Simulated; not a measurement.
# HgCl2, a composed functional: a self-consistent calculation at fixed positions

Program: an electronic-structure code (development build), plane waves with its own PAW datasets. The cell is a known structure type with other elements put in, at an estimated volume, with no exact symmetry. It was generated, and needn't be a real material.

## Input

Lengths are in Å, energies in eV and positions fractional. Keys for the starting density, mixing and convergence are left out.

```yaml
crystal:
  lattice:
    - [3.84902617, -0.09878819, 0.07054198]
    - [-2.01006571, 3.45035726, -0.08861199]
    - [0.16938621, -2.36540321, 6.37191934]
  atoms:
    - { symbol: Hg, position: [0.931352, 0.962026, 0.009412] }
    - { symbol: Cl, position: [0.199515, 0.435891, 0.690405] }
    - { symbol: Cl, position: [0.660761, 0.473588, 0.274339] }
kpoints:
  mp_grid: { grid: [6, 6, 3], shift: [0.0, 0.0, 0.0] }
magnetization:
  spin_polarized: false
scf:
  occupations: { method: methfessel_paxton, width: 0.0132 }
  lower_state_search: "off"
hamiltonian:
  pseudopotentials: { kind: paw }
  xc: { exchange: slater, correlation: vwn5 }
basis:
  ecutwfc: 420
```

## Result

- Free energy: -15612.5951 eV per cell, -5204.1984 eV per atom (its zero depends on the PAW datasets)
- Energy extrapolated to zero smearing: -15612.5951 eV per cell
- Valence electrons: 34
- k-points at the start of the run: 56
- Spin: not polarised

Electrons near each atom are the smooth valence density's integral over a sphere (radii in Å: Hg 1.40, Cl 1.28). The spheres may overlap, only waves up to 11 Å⁻¹ are summed, and the values aren't ionic charges.

| Atom | Electrons |
|---|---|
| Hg 1 | 18.28 |
| Cl 2 | 6.00 |
| Cl 3 | 6.03 |

Long-wave Fourier components of the smooth valence density, as the integral over the cell of the density times exp(-iG·r), in electrons:

| h k l | d, Å | Re | Im |
|---|---|---|---|
| 0 0 1 | 6.331 | 14.5 | -1.32 |
| 0 1 -1 | 3.361 | 14.1 | 4.17 |
| 1 -1 0 | 3.338 | 15.1 | 2.88 |
| 1 -1 1 | 3.265 | 5.73 | -0.26 |
| 1 0 0 | 3.236 | 11.1 | 5.10 |
| 0 1 0 | 3.168 | 5.56 | 1.00 |
| 0 0 2 | 3.166 | 6.56 | -3.00 |
| 1 0 -1 | 3.082 | 4.95 | 3.87 |
| 0 1 -2 | 2.802 | 16.7 | 4.48 |
| 1 -1 -1 | 2.716 | 16.2 | 3.08 |
| 1 0 1 | 2.716 | 15.7 | 7.21 |
| 1 -1 2 | 2.602 | 12.3 | 1.34 |
| 0 1 1 | 2.495 | 11.9 | 2.55 |
| 1 0 -2 | 2.462 | 11.6 | 6.00 |

This state isn't known to be the ground state.
